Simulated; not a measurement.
# UN, PBE +U with spin-orbit coupling: a self-consistent calculation at fixed positions

Program: an electronic-structure code (development build), plane waves with its own PAW datasets. The cell is a known structure type with other elements put in, at an estimated volume, with no exact symmetry. It was generated, and needn't be a real material.

## Input

Lengths are in Å, energies in eV and positions fractional. Keys for the starting density, mixing and convergence are left out.

```yaml
crystal:
  lattice:
    - [0.0, 2.4755583, 2.4755583]
    - [2.4755583, 0.0, 2.4755583]
    - [2.4755583, 2.4755583, 0.0]
  atoms:
    - { symbol: U, position: [0.011702322, 0.008315236, 0.978686716] }
    - { symbol: "N", position: [0.502667655, 0.474637091, 0.495249606] }
kpoints:
  mp_grid: { grid: [6, 6, 6], shift: [0.0, 0.0, 0.0] }
magnetization:
  noncollinear: true
  spin_orbit: true
scf:
  occupations: { method: fermi_dirac, width: 0.0368 }
hamiltonian:
  pseudopotentials: { kind: paw_fr }
  xc: pbe
  hubbard:
    projectors: all-electron-ortho-atomic
    sites: [{ species: U, l: f, u_eff: 5.45 }]
basis:
  ecutwfc: 420
```

## Result

- Free energy: -14558.9198 eV per cell, -7279.4599 eV per atom (its zero depends on the PAW datasets)
- Energy extrapolated to zero smearing: -14558.9186 eV per cell
- Valence electrons: 19
- k-points at the start of the run: 112
- Spin: spinor wavefunctions, with every site's spin moment under 0.01 μB

Electrons near each atom are the smooth valence density's integral over a sphere (radii in Å: U 1.40, N 1.02). The spheres may overlap, only waves up to 11 Å⁻¹ are summed, and the values aren't ionic charges.

| Atom | Electrons |
|---|---|
| U 1 | 10.97 |
| N 2 | 4.95 |

Eigenvalues of the Hubbard occupation matrices (spin and orbital together):

- U 1 5f: 0.03 0.03 0.03 0.03 0.03 0.03 0.05 0.05 0.07 0.07 0.07 0.07 0.98 0.98

Long-wave Fourier components of the smooth valence density, as the integral over the cell of the density times exp(-iG·r), in electrons:

| h k l | d, Å | Re | Im |
|---|---|---|---|
| 1 1 1 | 2.858 | 1.73 | -0.53 |
| 0 0 1 | 2.858 | 1.63 | 0.57 |
| 0 1 0 | 2.858 | 1.71 | -0.80 |
| 1 0 0 | 2.858 | 1.67 | -0.31 |
| 0 1 1 | 2.476 | 6.51 | 0.84 |
| 1 0 1 | 2.476 | 6.58 | 0.26 |
| 1 1 0 | 2.476 | 6.52 | -0.05 |
| 1 1 2 | 1.750 | 2.62 | 0.47 |
| 1 -1 0 | 1.750 | 2.64 | -0.30 |
| 1 2 1 | 1.750 | 2.58 | 0.47 |
| 2 1 1 | 1.750 | 2.64 | 0.18 |
| 0 1 -1 | 1.750 | 2.63 | 0.01 |
| 1 0 -1 | 1.750 | 2.64 | -0.29 |
| 0 2 1 | 1.493 | -0.67 | -0.34 |

A later search on this cell and these settings reached a state 263 meV per atom lower, so the state above isn't the ground state. An open f shell has many self-consistent states, and a run often ends in a higher one.
